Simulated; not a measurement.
# ReF6Zn2Na, a composed functional: a self-consistent calculation at fixed positions

Program: an electronic-structure code (development build), plane waves with its own PAW datasets. The cell is a known structure type with other elements put in, at an estimated volume. It was generated, and needn't be a real material.

## Input

Lengths are in Å, energies in eV and positions fractional. Keys for the starting density, mixing and convergence are left out.

```yaml
crystal:
  lattice:
    - [0.0, 3.715246, 3.715246]
    - [3.715246, 0.0, 3.715246]
    - [3.715246, 3.715246, 0.0]
  atoms:
    - { symbol: Re, position: [0.0, 0.0, 0.0] }
    - { symbol: F, position: [0.7716, 0.2284, 0.2284] }
    - { symbol: F, position: [0.2284, 0.7716, 0.2284] }
    - { symbol: F, position: [0.2284, 0.7716, 0.7716] }
    - { symbol: F, position: [0.7716, 0.2284, 0.7716] }
    - { symbol: F, position: [0.2284, 0.2284, 0.7716] }
    - { symbol: F, position: [0.7716, 0.7716, 0.2284] }
    - { symbol: Zn, position: [0.25, 0.25, 0.25] }
    - { symbol: Zn, position: [0.75, 0.75, 0.75] }
    - { symbol: Na, position: [0.5, 0.5, 0.5] }
kpoints:
  mp_grid: { grid: [3, 3, 3], shift: [0, 0, 0] }
magnetization:
  spin_polarized: false
scf:
  occupations: { method: fermi_dirac }
hamiltonian:
  pseudopotentials: { kind: paw }
  xc: { preset: r2scan0, exx: 0.27 }
basis:
  ecutwfc: 500
```

## Result

The hybrid ran on the mesh above. Its free energy and density were then corrected to a 4×4×4 mesh, by adding the change that an r2SCAN run showed between the two meshes.

- Free energy: -23857.1644 eV per cell, -2385.7164 eV per atom (its zero depends on the PAW datasets)
- Valence electrons: 90
- k-points at the start of the run: 4
- Spin: not polarised

Electrons near each atom are the smooth valence density's integral over a sphere (radii in Å: Re 1.40, F 0.96, Zn 1.40, Na 1.40). The spheres may overlap, only waves up to 11 Å⁻¹ are summed, and the values aren't ionic charges.

| Atom | Electrons |
|---|---|
| Re 1 | 18.29 |
| F 2 | 7.02 |
| F 3 | 7.02 |
| F 4 | 7.02 |
| F 5 | 7.02 |
| F 6 | 7.02 |
| F 7 | 7.02 |
| Zn 8 | 11.15 |
| Zn 9 | 11.15 |
| Na 10 | 9.32 |

Long-wave Fourier components of the smooth valence density, as its integral over the cell times exp(-iG·r), in electrons:

| h k l | d, Å | Re | Im |
|---|---|---|---|
| 1 1 1 | 4.290 | 8.12 | 0.00 |
| 0 0 1 | 4.290 | 8.12 | 0.00 |
| 0 1 0 | 4.290 | 8.12 | 0.00 |
| 1 0 0 | 4.290 | 8.12 | 0.00 |
| 0 1 1 | 3.715 | 10.4 | 0.00 |
| 1 0 1 | 3.715 | 10.4 | 0.00 |
| 1 1 0 | 3.715 | 10.4 | 0.00 |
| 1 1 2 | 2.627 | 19.7 | 0.00 |
| 1 -1 0 | 2.627 | 19.7 | 0.00 |
| 0 1 -1 | 2.627 | 19.7 | 0.00 |
| 1 0 -1 | 2.627 | 19.7 | 0.00 |
| 1 2 1 | 2.627 | 19.7 | 0.00 |
| 2 1 1 | 2.627 | 19.7 | 0.00 |
| 1 2 2 | 2.240 | -1.18 | 0.00 |

This state isn't known to be the ground state.
